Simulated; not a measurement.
# S8CuTaRe4, PBE: a self-consistent calculation at fixed positions

Program: an electronic-structure code (development build), plane waves with its own PAW datasets. The cell is a known structure type with other elements put in, at an estimated volume. It was generated, and needn't be a real material.

## Input

Lengths are in Å, energies in eV and positions fractional. Keys for the starting density, mixing and convergence are left out.

```yaml
crystal:
  lattice:
    - [0.0, 5.026156, 5.026156]
    - [5.026156, 0.0, 5.026156]
    - [5.026156, 5.026156, 0.0]
  atoms:
    - { symbol: S, position: [0.6148, 0.6148, 0.6148] }
    - { symbol: S, position: [0.1556, 0.6148, 0.6148] }
    - { symbol: S, position: [0.6148, 0.6148, 0.1556] }
    - { symbol: S, position: [0.6148, 0.1556, 0.6148] }
    - { symbol: S, position: [0.1317, 0.1317, 0.1317] }
    - { symbol: S, position: [0.6049, 0.1317, 0.1317] }
    - { symbol: S, position: [0.1317, 0.1317, 0.6049] }
    - { symbol: S, position: [0.1317, 0.6049, 0.1317] }
    - { symbol: Cu, position: [0.75, 0.75, 0.75] }
    - { symbol: Ta, position: [0.0, 0.0, 0.0] }
    - { symbol: Re, position: [0.3749, 0.3749, 0.3749] }
    - { symbol: Re, position: [0.8753, 0.3749, 0.3749] }
    - { symbol: Re, position: [0.3749, 0.3749, 0.8753] }
    - { symbol: Re, position: [0.3749, 0.8753, 0.3749] }
kpoints:
  mp_grid: { grid: [3, 3, 3], shift: [0.0, 0.0, 0.0] }
magnetization:
  spin_polarized: false
scf:
  occupations: { method: gaussian, width: 0.1629 }
  lower_state_search: "off"
hamiltonian:
  pseudopotentials: { kind: paw }
  xc: pbe
basis:
  ecutwfc: 420
```

## Result

- Free energy: -67246.9172 eV per cell, -4803.3512 eV per atom (its zero depends on the PAW datasets)
- Energy extrapolated to zero smearing: -67246.7829 eV per cell
- Valence electrons: 140
- k-points at the start of the run: 4
- Spin: not polarised

Electrons near each atom are the smooth valence density's integral over a sphere (radii in Å: S 1.32, Cu 1.40, Ta 1.40, Re 1.40). The spheres may overlap, only waves up to 11 Å⁻¹ are summed, and the values aren't ionic charges.

| Atom | Electrons |
|---|---|
| S 1 | 5.57 |
| S 2 | 5.57 |
| S 3 | 5.57 |
| S 4 | 5.57 |
| S 5 | 5.72 |
| S 6 | 5.72 |
| S 7 | 5.72 |
| S 8 | 5.72 |
| Cu 9 | 18.61 |
| Ta 10 | 11.56 |
| Re 11 | 13.74 |
| Re 12 | 13.74 |
| Re 13 | 13.74 |
| Re 14 | 13.74 |

Long-wave Fourier components of the smooth valence density, as its integral over the cell times exp(-iG·r), in electrons:

| h k l | d, Å | Re | Im |
|---|---|---|---|
| 0 0 1 | 5.804 | -9.41 | -2.36 |
| 0 1 0 | 5.804 | -9.41 | -2.36 |
| 1 0 0 | 5.804 | -9.41 | -2.36 |
| 1 1 1 | 5.804 | -9.41 | 2.36 |
| 0 1 1 | 5.026 | -6.47 | 0.00 |
| 1 0 1 | 5.026 | -6.47 | 0.00 |
| 1 1 0 | 5.026 | -6.47 | 0.00 |
| 0 1 -1 | 3.554 | 23.6 | 0.00 |
| 1 0 -1 | 3.554 | 23.6 | 0.00 |
| 1 1 2 | 3.554 | 23.6 | 0.00 |
| 1 2 1 | 3.554 | 23.6 | 0.00 |
| 1 -1 0 | 3.554 | 23.6 | 0.00 |
| 2 1 1 | 3.554 | 23.6 | 0.00 |
| 0 1 2 | 3.031 | 17.9 | -26.1 |

This state isn't known to be the ground state.
